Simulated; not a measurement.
# Ni2O4La4, r2SCAN: a self-consistent calculation at fixed positions

Program: an electronic-structure code (development build), plane waves with its own PAW datasets. The cell is a known structure type with other elements put in, at an estimated volume. It was generated, and needn't be a real material.

## Input

Lengths are in Å, energies in eV and positions fractional. Keys for the starting density, mixing and convergence are left out.

```yaml
crystal:
  lattice:
    - [3.85170886, 3.85170886, 0.0]
    - [5.7775633, 1.92585443, -6.11699666]
    - [1.92585443, 5.7775633, -6.11699666]
  atoms:
    - { symbol: Ni, position: [0.0, 0.0, 0.0] }
    - { symbol: Ni, position: [0.5, 0.5, 0.5] }
    - { symbol: O, position: [0.25, 0.5, 0.0] }
    - { symbol: O, position: [0.75, 0.0, 0.5] }
    - { symbol: O, position: [0.25, 0.0, 0.5] }
    - { symbol: O, position: [0.75, 0.5, 0.0] }
    - { symbol: La, position: [0.1835, 0.15825, 0.15825] }
    - { symbol: La, position: [0.6835, 0.65825, 0.65825] }
    - { symbol: La, position: [0.3165, 0.34175, 0.34175] }
    - { symbol: La, position: [0.8165, 0.84175, 0.84175] }
kpoints:
  mp_grid: { grid: [5, 4, 4], shift: [0.0, 0.0, 0.0] }
magnetization:
  spin_polarized: true
scf:
  occupations: { method: fermi_dirac }
hamiltonian:
  pseudopotentials: { kind: paw }
  xc: r2scan
basis:
  ecutwfc: 500
```

## Result

- Free energy: -39034.1638 eV per cell, -3903.4164 eV per atom (its zero depends on the PAW datasets)
- Energy extrapolated to zero smearing: -39034.1398 eV per cell
- Valence electrons: 104
- k-points at the start of the run: 27
- Spin: collinear
- Total spin moment of the cell: about 0.0 μB

Electrons near each atom are the smooth valence density's integral over a sphere (radii in Å: Ni 1.38, O 0.95, La 1.40). The spheres may overlap, only waves up to 11 Å⁻¹ are summed, and the values aren't ionic charges. The spin moments are the program's own, from other spheres that don't overlap.

| Atom | Electrons | Spin moment, μB |
|---|---|---|
| Ni 1 | 17.27 | 0.50 |
| Ni 2 | 17.27 | 0.50 |
| O 3 | 5.89 | -0.01 |
| O 4 | 5.89 | -0.01 |
| O 5 | 5.89 | -0.01 |
| O 6 | 5.89 | -0.01 |
| La 7 | 8.51 | -0.04 |
| La 8 | 8.51 | -0.04 |
| La 9 | 8.51 | -0.04 |
| La 10 | 8.51 | -0.04 |

Long-wave Fourier components of the smooth valence density, as its integral over the cell times exp(-iG·r), in electrons:

| h k l | d, Å | Re | Im |
|---|---|---|---|
| 0 1 1 | 6.117 | -2.56 | 0.00 |
| 1 2 1 | 3.674 | 17.9 | 0.00 |
| 1 0 1 | 3.674 | 17.9 | 0.00 |
| 1 1 2 | 3.674 | 17.9 | 0.00 |
| 1 1 0 | 3.674 | 17.9 | 0.00 |
| 0 2 2 | 3.058 | 35.0 | 0.00 |
| 1 0 -1 | 2.800 | 40.7 | 0.00 |
| 1 2 3 | 2.800 | 40.7 | 0.00 |
| 1 3 2 | 2.800 | 40.7 | 0.00 |
| 1 -1 0 | 2.800 | 40.7 | 0.00 |
| 0 1 -1 | 2.724 | 22.3 | 0.00 |
| 2 2 2 | 2.724 | 22.3 | 0.00 |
| 0 0 2 | 2.488 | 35.9 | 0.00 |
| 0 2 0 | 2.488 | 35.9 | 0.00 |

This state isn't known to be the ground state.
